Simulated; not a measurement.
# Zr2SeGe2, PBE: a self-consistent calculation at fixed positions

Program: an electronic-structure code (development build), plane waves with its own PAW datasets. The cell is a crystal's, with a point defect. It was generated, and needn't be a real material.

## Input

Lengths are in Å, energies in eV and positions fractional. Keys for the starting density, mixing and convergence are left out.

```yaml
crystal:
  lattice:
    - [3.711762, -0.002205, 0.004133]
    - [-0.002205, 3.705341, 0.008307]
    - [0.009224, 0.018539, 8.278934]
  atoms:
    - { symbol: Zr, position: [0.992591, 0.498264, 0.257877] }
    - { symbol: Zr, position: [0.514859, 0.019507, 0.739889] }
    - { symbol: Se, position: [0.025048, 0.50819, 0.625078] }
    - { symbol: Ge, position: [0.984259, 0.02472, 0.992456] }
    - { symbol: Ge, position: [0.476193, 0.467618, 0.988725] }
kpoints:
  mp_grid: { grid: [5, 5, 2], shift: [0.5, 0.5, 0.5] }
magnetization:
  spin_polarized: false
scf:
  occupations: { method: fermi_dirac }
  lower_state_search: "off"
hamiltonian:
  pseudopotentials: { kind: paw }
  xc: pbe
basis:
  ecutwfc: 420
```

## Result

- Free energy: -22429.2484 eV per cell, -4485.8497 eV per atom (its zero depends on the PAW datasets)
- Energy extrapolated to zero smearing: -22429.2093 eV per cell
- Valence electrons: 68
- k-points at the start of the run: 25
- Spin: not polarised

Electrons near each atom are the smooth valence density's integral over a sphere (radii in Å: Zr 1.40, Se 1.40, Ge 1.40). The spheres may overlap, only waves up to 11 Å⁻¹ are summed, and the values aren't ionic charges.

| Atom | Electrons |
|---|---|
| Zr 1 | 9.80 |
| Zr 2 | 10.08 |
| Se 3 | 15.16 |
| Ge 4 | 13.27 |
| Ge 5 | 13.27 |

Long-wave Fourier components of the smooth valence density, as its integral over the cell times exp(-iG·r), in electrons:

| h k l | d, Å | Re | Im |
|---|---|---|---|
| 0 0 1 | 8.279 | 14.5 | 12.2 |
| 0 0 2 | 4.139 | 6.54 | -10.5 |
| 1 0 0 | 3.712 | 12.1 | -1.46 |
| 0 1 0 | 3.705 | -12.1 | -4.22 |
| 1 0 1 | 3.390 | -6.95 | -4.60 |
| 0 1 1 | 3.388 | 8.82 | 0.69 |
| 1 0 -1 | 3.384 | -9.02 | 6.08 |
| 0 1 -1 | 3.376 | 7.70 | -8.79 |
| 0 1 2 | 2.767 | 0.97 | 6.31 |
| 1 0 2 | 2.767 | -1.34 | -10.8 |
| 1 0 -2 | 2.760 | 1.65 | 8.38 |
| 0 0 3 | 2.760 | 26.7 | 10.5 |
| 0 1 -2 | 2.755 | -0.74 | -11.4 |
| 1 -1 0 | 2.624 | -2.24 | 2.49 |

This state isn't known to be the ground state.
